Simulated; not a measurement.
# Co2O2Al, r2SCAN: a self-consistent calculation at fixed positions

Program: an electronic-structure code (development build), plane waves with its own PAW datasets. The cell is a known structure type with other elements put in, at an estimated volume. It was generated, and needn't be a real material.

## Input

Lengths are in Å, energies in eV and positions fractional. Keys for the starting density, mixing and convergence are left out.

```yaml
crystal:
  lattice:
    - [0.0, 4.548551, 0.0]
    - [3.394641, 0.0, 0.0]
    - [1.69732, 2.274275, -3.566691]
  atoms:
    - { symbol: Co, position: [0.7307, 0.5, 0.0] }
    - { symbol: Co, position: [0.2693, 0.5, 0.0] }
    - { symbol: O, position: [0.29762, 0.79762, 0.40476] }
    - { symbol: O, position: [0.70238, 0.20238, 0.59524] }
    - { symbol: Al, position: [0.0, 0.0, 0.0] }
kpoints:
  mp_grid: { grid: [5, 6, 5], shift: [0.0, 0.0, 0.5] }
magnetization:
  spin_polarized: false
scf:
  occupations: { method: fermi_dirac }
  lower_state_search: "off"
hamiltonian:
  pseudopotentials: { kind: paw }
  xc: r2scan
basis:
  ecutwfc: 500
```

## Result

- Free energy: -11931.5700 eV per cell, -2386.3140 eV per atom (its zero depends on the PAW datasets)
- Energy extrapolated to zero smearing: -11931.4474 eV per cell
- Valence electrons: 49
- k-points at the start of the run: 48
- Spin: not polarised

Electrons near each atom are the smooth valence density's integral over a sphere (radii in Å: Co 1.39, O 0.95, Al 1.40). The spheres may overlap, only waves up to 11 Å⁻¹ are summed, and the values aren't ionic charges.

| Atom | Electrons |
|---|---|
| Co 1 | 16.91 |
| Co 2 | 16.91 |
| O 3 | 5.41 |
| O 4 | 5.41 |
| Al 5 | 3.17 |

Long-wave Fourier components of the smooth valence density, as its integral over the cell times exp(-iG·r), in electrons:

| h k l | d, Å | Re | Im |
|---|---|---|---|
| 1 0 1 | 3.835 | -5.15 | 0.00 |
| 1 0 0 | 3.835 | -5.15 | 0.00 |
| 0 0 1 | 3.567 | 20.2 | 0.00 |
| 0 1 0 | 3.065 | -22.3 | 0.00 |
| 0 1 1 | 3.065 | -22.3 | 0.00 |
| 1 -1 0 | 2.720 | -5.23 | 0.00 |
| 1 1 1 | 2.720 | -5.23 | 0.00 |
| 2 0 1 | 2.274 | -13.8 | 0.00 |
| 1 1 2 | 2.163 | 7.79 | 0.00 |
| 1 -1 1 | 2.163 | 7.79 | 0.00 |
| 1 1 0 | 2.163 | 7.79 | 0.00 |
| 1 -1 -1 | 2.163 | 7.79 | 0.00 |
| 1 0 2 | 2.107 | 2.74 | 0.00 |
| 1 0 -1 | 2.107 | 2.74 | 0.00 |

This state isn't known to be the ground state.
